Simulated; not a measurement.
# Lu2Br2O4H4, r2SCAN with spin-orbit coupling: a self-consistent calculation at fixed positions

Program: an electronic-structure code (development build), plane waves with its own PAW datasets. The cell is a known structure type with other elements put in, at an estimated volume. It was generated, and needn't be a real material.

## Input

Lengths are in Å, energies in eV and positions fractional. Keys for the starting density, mixing and convergence are left out.

```yaml
crystal:
  lattice:
    - [6.268901, 0.0, 0.0]
    - [0.0, 3.612076, 0.0]
    - [-1.805705, 0.0, 6.379528]
  atoms:
    - { symbol: Lu, position: [0.28161, 0.25, 0.10881] }
    - { symbol: Lu, position: [0.71839, 0.75, 0.89119] }
    - { symbol: Br, position: [0.2296, 0.75, 0.4254] }
    - { symbol: Br, position: [0.7704, 0.25, 0.5746] }
    - { symbol: O, position: [0.1051, 0.75, 0.9081] }
    - { symbol: O, position: [0.8949, 0.25, 0.0919] }
    - { symbol: H, position: [0.1292, 0.75, 0.7668] }
    - { symbol: H, position: [0.8708, 0.25, 0.2332] }
    - { symbol: O, position: [0.5447, 0.75, 0.1597] }
    - { symbol: O, position: [0.4553, 0.25, 0.8403] }
    - { symbol: H, position: [0.6506, 0.75, 0.3008] }
    - { symbol: H, position: [0.3494, 0.25, 0.6992] }
kpoints:
  mp_grid: { grid: [3, 5, 3], shift: [0.5, 0.0, 0.0] }
magnetization:
  noncollinear: true
  spin_orbit: true
scf:
  occupations: { method: cold, width: 0.2032 }
hamiltonian:
  pseudopotentials: { kind: paw_fr }
  xc: r2scan
basis:
  ecutwfc: 500
```

## Result

- Free energy: -37369.6247 eV per cell, -3114.1354 eV per atom (its zero depends on the PAW datasets)
- Energy extrapolated to zero smearing: -37369.6247 eV per cell
- Valence electrons: 92
- k-points at the start of the run: 15
- Spin: spinor wavefunctions, with every site's spin moment under 0.01 μB

Electrons near each atom are the smooth valence density's integral over a sphere (radii in Å: Lu 1.40, Br 1.40, O 0.95, H 0.66). The spheres may overlap, only waves up to 11 Å⁻¹ are summed, and the values aren't ionic charges.

| Atom | Electrons |
|---|---|
| Lu 1 | 22.80 |
| Lu 2 | 22.80 |
| Br 3 | 6.22 |
| Br 4 | 6.22 |
| O 5 | 5.90 |
| O 6 | 5.90 |
| H 7 | 1.00 |
| H 8 | 1.00 |
| O 9 | 5.89 |
| O 10 | 5.89 |
| H 11 | 1.00 |
| H 12 | 1.00 |

Long-wave Fourier components of the smooth valence density, as its integral over the cell times exp(-iG·r), in electrons:

| h k l | d, Å | Re | Im |
|---|---|---|---|
| 0 0 1 | 6.380 | 39.7 | 0.00 |
| 1 0 0 | 6.032 | -9.07 | 0.00 |
| 1 0 -1 | 5.137 | 16.9 | 0.00 |
| 1 0 1 | 3.886 | -25.3 | 0.00 |
| 1 0 -2 | 3.203 | 27.2 | 0.00 |
| 0 0 2 | 3.190 | 8.96 | 0.00 |
| 0 1 1 | 3.143 | -16.6 | 0.00 |
| 0 1 -1 | 3.143 | 16.6 | 0.00 |
| 1 1 0 | 3.099 | -25.1 | 0.00 |
| 1 -1 0 | 3.099 | 25.1 | 0.00 |
| 2 0 -1 | 3.069 | -22.1 | 0.00 |
| 2 0 0 | 3.016 | -27.8 | 0.00 |
| 1 1 -1 | 2.955 | -19.3 | 0.00 |
| 1 -1 -1 | 2.955 | 19.3 | 0.00 |

This state isn't known to be the ground state.
